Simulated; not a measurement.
# Cs2Ni2Br6, r2SCAN +U: a self-consistent calculation at fixed positions

Program: an electronic-structure code (development build), plane waves with its own PAW datasets. The cell is a slab in vacuum. It was generated, and needn't be a real material.

## Input

Lengths are in Å, energies in eV and positions fractional. Keys for the starting density, mixing and convergence are left out.

```yaml
crystal:
  lattice:
    - [6.264763, 0.0, 0.0]
    - [-0.0183, 12.901105, 0.0]
    - [0.0, 0.0, 12.963718]
  atoms:
    - { symbol: Cs, position: [0.270737, 0.292953, 0.233994] }
    - { symbol: Cs, position: [0.778439, 0.953302, 0.227311] }
    - { symbol: Ni, position: [0.960939, 0.618248, 0.236835] }
    - { symbol: Ni, position: [0.471564, 0.618161, 0.210467] }
    - { symbol: Br, position: [0.702556, 0.195701, 0.068004] }
    - { symbol: Br, position: [0.239219, 0.75704, 0.219441] }
    - { symbol: Br, position: [0.750786, 0.681017, 0.081853] }
    - { symbol: Br, position: [0.243737, 0.539805, 0.089708] }
    - { symbol: Br, position: [0.71605, 0.44637, 0.210057] }
    - { symbol: Br, position: [0.262145, 0.035399, 0.089735] }
kpoints:
  mp_grid: { grid: [3, 2, 1], shift: [0.0, 0.0, 0.0] }
magnetization:
  spin_polarized: false
scf:
  occupations: { method: methfessel_paxton, width: 0.1937 }
  lower_state_search: "off"
hamiltonian:
  pseudopotentials: { kind: paw }
  xc: r2scan
  hubbard: { projectors: atomic, sites: [{ species: Ni, l: d, u_eff: 3.39 }] }
basis:
  ecutwfc: 500
```

## Result

- Free energy: -39822.2339 eV per cell, -3982.2234 eV per atom (its zero depends on the PAW datasets)
- Energy extrapolated to zero smearing: -39822.2295 eV per cell
- Valence electrons: 96
- k-points at the start of the run: 4
- Spin: not polarised

Electrons near each atom are the smooth valence density's integral over a sphere (radii in Å: Cs 1.40, Ni 1.38, Br 1.40). The spheres may overlap, only waves up to 11 Å⁻¹ are summed, and the values aren't ionic charges.

| Atom | Electrons |
|---|---|
| Cs 1 | 6.67 |
| Cs 2 | 6.66 |
| Ni 3 | 17.08 |
| Ni 4 | 17.37 |
| Br 5 | 5.95 |
| Br 6 | 6.10 |
| Br 7 | 6.06 |
| Br 8 | 6.07 |
| Br 9 | 6.02 |
| Br 10 | 5.97 |

Eigenvalues of the Hubbard occupation matrices (for one spin):

- Ni 3 3d: 0.54 0.97 0.99 0.99 1.00
- Ni 4 3d: 0.53 0.96 0.99 0.99 0.99

Long-wave Fourier components of the smooth valence density, as the integral over the cell of the density times exp(-iG·r), in electrons:

| h k l | d, Å | Re | Im |
|---|---|---|---|
| 0 0 1 | 12.964 | 34.7 | -77.3 |
| 0 1 0 | 12.901 | -26.8 | 22.6 |
| 0 1 1 | 9.145 | 17.5 | 29.4 |
| 0 1 -1 | 9.145 | -27.4 | -22.2 |
| 0 0 2 | 6.482 | -42.9 | -39.3 |
| 0 2 0 | 6.451 | 3.58 | -35.5 |
| 1 0 0 | 6.265 | -2.73 | 0.68 |
| 0 1 2 | 5.792 | 30.9 | -11.5 |
| 0 1 -2 | 5.792 | 14.9 | -30.0 |
| 0 2 1 | 5.775 | -25.8 | -18.1 |
| 0 2 -1 | 5.775 | 29.9 | -11.8 |
| 1 0 1 | 5.641 | -4.53 | 1.52 |
| 1 0 -1 | 5.641 | -4.32 | -0.64 |
| 1 -1 0 | 5.639 | 2.35 | -2.82 |

This state isn't known to be the ground state. Spin polarisation was switched off, and a magnetic state may lie much lower.
